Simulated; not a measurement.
# Si2Pt2Th, a composed functional: a self-consistent calculation at fixed positions

Program: an electronic-structure code (development build), plane waves with its own PAW datasets. The cell matches entry 1538199 of the Crystallography Open Database, at 0.973 times its volume per atom.

## Input

Lengths are in Å, energies in eV and positions fractional. Keys for the starting density, mixing and convergence are left out.

```yaml
crystal:
  lattice:
    - [0.0, 4.216182, 0.0]
    - [4.216182, 0.0, 0.0]
    - [2.108091, 2.108091, -4.847455]
  atoms:
    - { symbol: Si, position: [0.375, 0.375, 0.25] }
    - { symbol: Si, position: [0.625, 0.625, 0.75] }
    - { symbol: Pt, position: [0.75, 0.25, 0.5] }
    - { symbol: Pt, position: [0.25, 0.75, 0.5] }
    - { symbol: Th, position: [0.0, 0.0, 0.0] }
kpoints:
  mp_grid: { grid: [3, 3, 3], shift: [0, 0, 0] }
magnetization:
  spin_polarized: false
scf:
  occupations: { method: gaussian, width: 0.0153 }
hamiltonian:
  pseudopotentials: { kind: paw }
  xc:
    exchange: pbe
    correlation: pbe
    exx: { coeff: 0.23, omega: 0.236 }
basis:
  ecutwfc: 420
```

## Result

The hybrid ran on the mesh above. Its free energy and density were then corrected to a 5×5×4 mesh, by adding the change that a PBE run showed between the two meshes.

- Free energy: -39563.8880 eV per cell, -7912.7776 eV per atom (its zero depends on the PAW datasets)
- Valence electrons: 56
- k-points at the start of the run: 6
- Spin: not polarised

Electrons near each atom are the smooth valence density's integral over a sphere (radii in Å: Si 1.40, Pt 1.40, Th 1.40). The spheres may overlap, only waves up to 11 Å⁻¹ are summed, and the values aren't ionic charges.

| Atom | Electrons |
|---|---|
| Si 1 | 3.92 |
| Si 2 | 3.92 |
| Pt 3 | 17.39 |
| Pt 4 | 17.39 |
| Th 5 | 8.49 |

Long-wave Fourier components of the smooth valence density, as its integral over the cell times exp(-iG·r), in electrons:

| h k l | d, Å | Re | Im |
|---|---|---|---|
| 0 0 1 | 4.848 | -21.9 | 0.00 |
| 0 1 0 | 3.866 | 3.12 | 0.00 |
| 0 1 1 | 3.866 | 3.12 | 0.00 |
| 1 0 0 | 3.866 | 3.12 | 0.00 |
| 1 0 1 | 3.866 | 3.12 | 0.00 |
| 1 1 1 | 2.981 | -16.0 | 0.00 |
| 1 -1 0 | 2.981 | -15.9 | 0.00 |
| 0 1 2 | 2.565 | 3.35 | 0.00 |
| 0 1 -1 | 2.565 | 3.35 | 0.00 |
| 1 0 2 | 2.565 | 3.35 | 0.00 |
| 1 0 -1 | 2.565 | 3.35 | 0.00 |
| 1 1 0 | 2.539 | 20.7 | 0.00 |
| 1 1 2 | 2.539 | 20.7 | 0.00 |
| 1 -1 1 | 2.539 | 20.7 | 0.00 |

This state isn't known to be the ground state.
